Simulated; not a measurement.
# H2Al2SrCo, PBE: a self-consistent calculation at fixed positions

Program: an electronic-structure code (development build), plane waves with its own PAW datasets. The cell is a crystal's, with a point defect. It was generated, and needn't be a real material.

## Input

Lengths are in Å, energies in eV and positions fractional. Keys for the starting density, mixing and convergence are left out.

```yaml
crystal:
  lattice:
    - [2.323973, 4.098305, 0.01028]
    - [-2.374541, 4.1275, -0.039625]
    - [0.052068, -0.017676, 4.926889]
  atoms:
    - { symbol: H, position: [0.332652, 0.330454, 0.100634] }
    - { symbol: H, position: [0.674127, 0.666517, 0.91612] }
    - { symbol: Al, position: [0.32881, 0.32953, 0.448104] }
    - { symbol: Al, position: [0.685042, 0.661275, 0.540997] }
    - { symbol: Sr, position: [0.01572, 0.998808, 0.976379] }
    - { symbol: Co, position: [0.604792, 0.807847, 0.184027] }
kpoints:
  mp_grid: { grid: [5, 5, 4], shift: [0.5, 0.0, 0.0] }
magnetization:
  spin_polarized: false
scf:
  occupations: { method: fermi_dirac }
  lower_state_search: "off"
hamiltonian:
  pseudopotentials: { kind: paw }
  xc: pbe
total_charge: 1
basis:
  ecutwfc: 420
```

## Result

- Free energy: -9782.5173 eV per cell, -1630.4195 eV per atom (its zero depends on the PAW datasets)
- Energy extrapolated to zero smearing: -9782.4704 eV per cell
- Valence electrons: 34
- k-points at the start of the run: 51
- Spin: not polarised

Electrons near each atom are the smooth valence density's integral over a sphere (radii in Å: H 0.66, Al 1.40, Sr 1.40, Co 1.39). The spheres may overlap, only waves up to 11 Å⁻¹ are summed, and the values aren't ionic charges.

| Atom | Electrons |
|---|---|
| H 1 | 0.62 |
| H 2 | 0.77 |
| Al 3 | 1.98 |
| Al 4 | 2.78 |
| Sr 5 | 8.03 |
| Co 6 | 17.07 |

Long-wave Fourier components of the smooth valence density, as its integral over the cell times exp(-iG·r), in electrons:

| h k l | d, Å | Re | Im |
|---|---|---|---|
| 0 0 1 | 4.926 | 11.4 | -13.1 |
| 1 1 0 | 4.113 | -8.32 | -8.07 |
| 0 1 0 | 4.101 | 9.30 | 13.5 |
| 1 0 0 | 4.058 | -7.01 | 8.23 |
| 0 1 -1 | 3.186 | -3.50 | 8.37 |
| 1 1 -1 | 3.168 | 5.72 | -14.1 |
| 1 0 1 | 3.155 | 7.06 | 13.0 |
| 1 1 1 | 3.146 | -4.84 | 7.76 |
| 0 1 1 | 3.118 | 16.7 | 1.34 |
| 1 0 -1 | 3.109 | -5.83 | -7.47 |
| 0 0 2 | 2.463 | -3.48 | -7.01 |
| 1 2 0 | 2.381 | 6.63 | -11.1 |
| 2 1 0 | 2.355 | 15.2 | -1.83 |
| 1 -1 0 | 2.349 | 7.57 | 10.0 |

This state isn't known to be the ground state.
